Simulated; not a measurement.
# SeO2Yb2, r2SCAN with spin-orbit coupling: a self-consistent calculation at fixed positions

Program: an electronic-structure code (development build), plane waves with its own PAW datasets. The cell is strained, with displaced atoms. It was generated, and needn't be a real material.

## Input

Lengths are in Å, energies in eV and positions fractional. Keys for the starting density, mixing and convergence are left out.

```yaml
crystal:
  lattice:
    - [1.907391, 3.391181, 0.045613]
    - [-1.934923, 3.407077, -0.110934]
    - [0.278754, -0.067153, 6.802862]
  atoms:
    - { symbol: Se, position: [0.999715, 0.988891, 0.998276] }
    - { symbol: O, position: [0.336305, 0.320106, 0.618627] }
    - { symbol: O, position: [0.674816, 0.670677, 0.376288] }
    - { symbol: Yb, position: [0.316323, 0.3505, 0.29403], spin: 1, spin_axis: [0.04094, -0.00986, 0.99911] }
    - { symbol: Yb, position: [0.678795, 0.665337, 0.708206], spin: 1, spin_axis: [0.04094, -0.00986, 0.99911] }
kpoints:
  mp_grid: { grid: [5, 5, 3], shift: [0.0, 0.5, 0.5] }
magnetization:
  noncollinear: true
  spin_orbit: true
scf:
  occupations: { method: fermi_dirac, width: 0.0528 }
hamiltonian:
  pseudopotentials: { kind: paw_fr }
  xc: r2scan
basis:
  ecutwfc: 500
```

## Result

- Free energy: -34185.3759 eV per cell, -6837.0752 eV per atom (its zero depends on the PAW datasets)
- Energy extrapolated to zero smearing: -34185.3575 eV per cell
- Valence electrons: 76
- k-points at the start of the run: 75
- Spin: spinor wavefunctions
- Total spin moment of the cell: about (0.1, 0.0, 1.7) μB

Electrons near each atom are the smooth valence density's integral over a sphere (radii in Å: Se 1.40, O 0.95, Yb 1.40). The spheres may overlap, only waves up to 11 Å⁻¹ are summed, and the values aren't ionic charges. The spin moments are the program's own, under a smooth weight round each atom that overlaps its neighbours', so an atom can show some of a neighbour's spin and they needn't add up to the total.

| Atom | Electrons | Spin moment (x, y, z), μB |
|---|---|---|
| Se 1 | 15.15 | 0.00, 0.00, 0.08 |
| O 2 | 5.72 | 0.00, 0.00, 0.07 |
| O 3 | 5.73 | 0.00, 0.00, 0.07 |
| Yb 4 | 21.97 | 0.03, -0.01, 0.73 |
| Yb 5 | 21.94 | 0.03, -0.01, 0.72 |

Long-wave Fourier components of the smooth valence density, as its integral over the cell times exp(-iG·r), in electrons:

| h k l | d, Å | Re | Im |
|---|---|---|---|
| 0 0 1 | 6.785 | -5.14 | 0.11 |
| 1 1 0 | 3.399 | -12.2 | 1.51 |
| 0 0 2 | 3.393 | -17.6 | 0.70 |
| 0 1 0 | 3.349 | -11.8 | 1.64 |
| 1 0 0 | 3.329 | -7.57 | -0.03 |
| 0 1 -1 | 3.104 | 40.1 | -0.72 |
| 1 0 1 | 3.064 | -5.14 | -0.24 |
| 1 1 -1 | 3.062 | -2.12 | 1.09 |
| 1 1 1 | 3.016 | 40.8 | -0.41 |
| 1 0 -1 | 2.918 | 40.1 | 0.72 |
| 0 1 1 | 2.911 | -1.87 | 2.46 |
| 0 1 -2 | 2.485 | 17.5 | 0.39 |
| 1 0 2 | 2.453 | 25.9 | 0.27 |
| 1 1 -2 | 2.424 | 27.8 | 0.20 |

This state isn't known to be the ground state.
